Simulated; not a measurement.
# Cr4O6, PBE: a self-consistent calculation at fixed positions

Program: an electronic-structure code (development build), plane waves with its own PAW datasets. The cell is strained, with displaced atoms. It was generated, and needn't be a real material.

## Input

Lengths are in Å, energies in eV and positions fractional. Keys for the starting density, mixing and convergence are left out.

```yaml
crystal:
  lattice:
    - [5.41458369, -0.01061774, -0.0088008]
    - [3.09697609, 4.43254828, 0.00850923]
    - [3.09579011, 1.62444169, 4.12746751]
  atoms:
    - { symbol: Cr, position: [0.10919712, 0.10713407, 0.08304513], spin: 3.0 }
    - { symbol: Cr, position: [0.38778618, 0.40946863, 0.41778837], spin: 3.0 }
    - { symbol: Cr, position: [0.92753173, 0.87853238, 0.89640392], spin: 3.0 }
    - { symbol: Cr, position: [0.59921213, 0.61398623, 0.5825547], spin: 3.0 }
    - { symbol: O, position: [0.70220126, 0.8126432, 0.26303955], spin: 0.0 }
    - { symbol: O, position: [0.25375199, 0.71306769, 0.79319208], spin: 0.0 }
    - { symbol: O, position: [0.79023581, 0.24859223, 0.70811997], spin: 0.0 }
    - { symbol: O, position: [0.31455877, 0.21505975, 0.73466002], spin: 0.0 }
    - { symbol: O, position: [0.74238985, 0.29198995, 0.19199309], spin: 0.0 }
    - { symbol: O, position: [0.20037513, 0.73981192, 0.29012572], spin: 0.0 }
kpoints:
  mp_grid: { grid: [4, 5, 4], shift: [0.0, 0.0, 0.0] }
magnetization:
  spin_polarized: true
scf:
  occupations: { method: gaussian, width: 0.033 }
hamiltonian:
  pseudopotentials: { kind: paw }
  xc: pbe
basis:
  ecutwfc: 420
```

## Result

- Free energy: -16889.7158 eV per cell, -1688.9716 eV per atom (its zero depends on the PAW datasets)
- Energy extrapolated to zero smearing: -16889.7138 eV per cell
- Valence electrons: 92
- k-points at the start of the run: 42
- Spin: collinear
- Total spin moment of the cell: about 0.1 μB

Electrons near each atom are the smooth valence density's integral over a sphere (radii in Å: Cr 1.40, O 0.95). The spheres may overlap, only waves up to 11 Å⁻¹ are summed, and the values aren't ionic charges. The spin moments are the program's own, from other spheres that don't overlap.

| Atom | Electrons | Spin moment, μB |
|---|---|---|
| Cr 1 | 17.84 | 0.02 |
| Cr 2 | 19.36 | 0.00 |
| Cr 3 | 18.35 | 0.01 |
| Cr 4 | 18.85 | 0.00 |
| O 5 | 6.59 | 0.00 |
| O 6 | 6.79 | 0.00 |
| O 7 | 6.22 | 0.00 |
| O 8 | 6.85 | 0.00 |
| O 9 | 6.21 | 0.00 |
| O 10 | 6.51 | 0.00 |

Long-wave Fourier components of the smooth valence density, as its integral over the cell times exp(-iG·r), in electrons:

| h k l | d, Å | Re | Im |
|---|---|---|---|
| 1 1 1 | 4.574 | 1.00 | -0.13 |
| 1 0 0 | 4.146 | 0.05 | -2.51 |
| 0 0 1 | 4.128 | -1.16 | 1.31 |
| 0 1 0 | 4.124 | -0.75 | 1.76 |
| 0 1 1 | 3.675 | 22.8 | -0.63 |
| 1 1 0 | 3.659 | 20.7 | 1.30 |
| 1 0 1 | 3.658 | 25.3 | -0.30 |
| 2 1 1 | 2.693 | -34.3 | 2.60 |
| 1 1 2 | 2.689 | -32.9 | -2.65 |
| 1 2 1 | 2.688 | -35.7 | 3.22 |
| 1 0 -1 | 2.508 | 25.1 | -1.47 |
| 1 -1 0 | 2.506 | 24.0 | -0.67 |
| 0 1 -1 | 2.493 | 24.4 | -1.47 |
| 1 2 2 | 2.322 | 0.29 | -4.14 |

This state isn't known to be the ground state.
